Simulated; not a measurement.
# N2Zn2Li2, r2SCAN: a self-consistent calculation at fixed positions

Program: an electronic-structure code (development build), plane waves with its own PAW datasets. The cell is disordered. It was generated, and needn't be a real material. It carries a charge of -2 e.

## Input

Lengths are in Å, energies in eV and positions fractional. Keys for the starting density, mixing and convergence are left out.

```yaml
crystal:
  lattice:
    - [5.10209, 0.535123, 0.04538]
    - [0.379017, 3.378647, -0.08581]
    - [-0.546059, -0.524877, 3.752383]
  atoms:
    - { symbol: "N", position: [0.775517, 0.37185, 0.568174] }
    - { symbol: "N", position: [0.920865, 0.091942, 0.181015] }
    - { symbol: Zn, position: [0.996822, 0.822563, 0.671983] }
    - { symbol: Zn, position: [0.224586, 0.389213, 0.155167] }
    - { symbol: Li, position: [0.449183, 0.042132, 0.642234] }
    - { symbol: Li, position: [0.629075, 0.623213, 0.107261] }
kpoints:
  mp_grid: { grid: [4, 6, 5], shift: [0.5, 0.0, 0.5] }
magnetization:
  spin_polarized: false
scf:
  occupations: { method: fermi_dirac }
  lower_state_search: "off"
hamiltonian:
  pseudopotentials: { kind: paw }
  xc: r2scan
total_charge: -2
basis:
  ecutwfc: 500
```

## Result

- Free energy: -7810.3456 eV per cell, -1301.7243 eV per atom (its zero depends on the PAW datasets)
- Energy extrapolated to zero smearing: -7810.3245 eV per cell
- Valence electrons: 42
- k-points at the start of the run: 60
- Spin: not polarised

Electrons near each atom are the smooth valence density's integral over a sphere (radii in Å: N 1.02, Zn 1.40, Li 1.40). The spheres may overlap, only waves up to 11 Å⁻¹ are summed, and the values aren't ionic charges.

| Atom | Electrons |
|---|---|
| N 1 | 4.94 |
| N 2 | 4.94 |
| Zn 3 | 12.16 |
| Zn 4 | 11.86 |
| Li 5 | 3.28 |
| Li 6 | 3.49 |

Long-wave Fourier components of the smooth valence density, as the integral over the cell of the density times exp(-iG·r), in electrons:

| h k l | d, Å | Re | Im |
|---|---|---|---|
| 1 0 0 | 4.979 | 12.5 | -2.73 |
| 0 0 1 | 3.743 | -0.69 | -1.08 |
| 0 1 0 | 3.284 | -1.99 | -1.59 |
| 1 0 -1 | 3.171 | 3.42 | -9.34 |
| 1 1 0 | 3.023 | 0.91 | 8.36 |
| 1 0 1 | 2.840 | -7.80 | -2.20 |
| 0 1 -1 | 2.676 | 6.03 | -10.6 |
| 1 1 -1 | 2.634 | -2.00 | -4.15 |
| 1 -1 0 | 2.526 | 6.64 | -0.49 |
| 2 0 0 | 2.489 | 0.38 | 0.61 |
| 0 1 1 | 2.303 | -12.6 | 2.96 |
| 2 1 0 | 2.199 | 13.3 | 15.8 |
| 2 0 -1 | 2.191 | -2.92 | -13.0 |
| 1 -1 1 | 2.152 | 17.8 | 4.66 |

This state isn't known to be the ground state.
